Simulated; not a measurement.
# CeSb2Ni2, PBE: a self-consistent calculation at fixed positions

Program: an electronic-structure code (development build), plane waves with its own PAW datasets. The cell is a known structure type with other elements put in, then strained and with its atoms displaced. It was generated, and needn't be a real material.

## Input

Lengths are in Å, energies in eV and positions fractional. Keys for the starting density, mixing and convergence are left out.

```yaml
crystal:
  lattice:
    - [0.012578, 4.556454, 0.068897]
    - [4.742447, 0.012578, 0.036178]
    - [2.336164, 2.205772, -5.069542]
  atoms:
    - { symbol: Ce, position: [0.005327, 0.99902, 0.996281] }
    - { symbol: Sb, position: [0.360444, 0.333254, 0.316612] }
    - { symbol: Sb, position: [0.637978, 0.615714, 0.75194] }
    - { symbol: Ni, position: [0.739189, 0.259937, 0.489711] }
    - { symbol: Ni, position: [0.247146, 0.777837, 0.514651] }
kpoints:
  mp_grid: { grid: [4, 4, 4], shift: [0.5, 0.5, 0.5] }
magnetization:
  spin_polarized: false
scf:
  occupations: { method: fermi_dirac }
  lower_state_search: "off"
hamiltonian:
  pseudopotentials: { kind: paw }
  xc: pbe
basis:
  ecutwfc: 420
```

## Result

- Free energy: -31226.0980 eV per cell, -6245.2196 eV per atom (its zero depends on the PAW datasets)
- Energy extrapolated to zero smearing: -31225.9439 eV per cell
- Valence electrons: 78
- k-points at the start of the run: 32
- Spin: not polarised

Electrons near each atom are the smooth valence density's integral over a sphere (radii in Å: Ce 1.40, Sb 1.40, Ni 1.38). The spheres may overlap, only waves up to 11 Å⁻¹ are summed, and the values aren't ionic charges.

| Atom | Electrons |
|---|---|
| Ce 1 | 9.20 |
| Sb 2 | 13.37 |
| Sb 3 | 13.21 |
| Ni 4 | 17.72 |
| Ni 5 | 17.66 |

Long-wave Fourier components of the smooth valence density, as the integral over the cell of the density times exp(-iG·r), in electrons:

| h k l | d, Å | Re | Im |
|---|---|---|---|
| 0 0 1 | 5.120 | -28.9 | 1.69 |
| 0 1 0 | 4.329 | -5.12 | -2.45 |
| 0 1 1 | 4.278 | -11.2 | 1.56 |
| 1 0 0 | 4.210 | -8.08 | -0.34 |
| 1 0 1 | 4.115 | -3.27 | 2.88 |
| 1 1 1 | 3.293 | -3.75 | 1.55 |
| 1 -1 0 | 3.277 | -4.11 | -7.78 |
| 1 1 0 | 2.812 | 27.2 | -2.63 |
| 0 1 -1 | 2.791 | 18.3 | 5.29 |
| 1 -1 -1 | 2.774 | 26.5 | 4.15 |
| 1 0 -1 | 2.772 | 16.8 | 2.88 |
| 0 1 2 | 2.750 | 23.4 | -4.50 |
| 1 -1 1 | 2.746 | 26.3 | 5.14 |
| 1 1 2 | 2.729 | 25.5 | -1.58 |

This state isn't known to be the ground state. Spin polarisation was switched off, and a magnetic state may lie much lower.
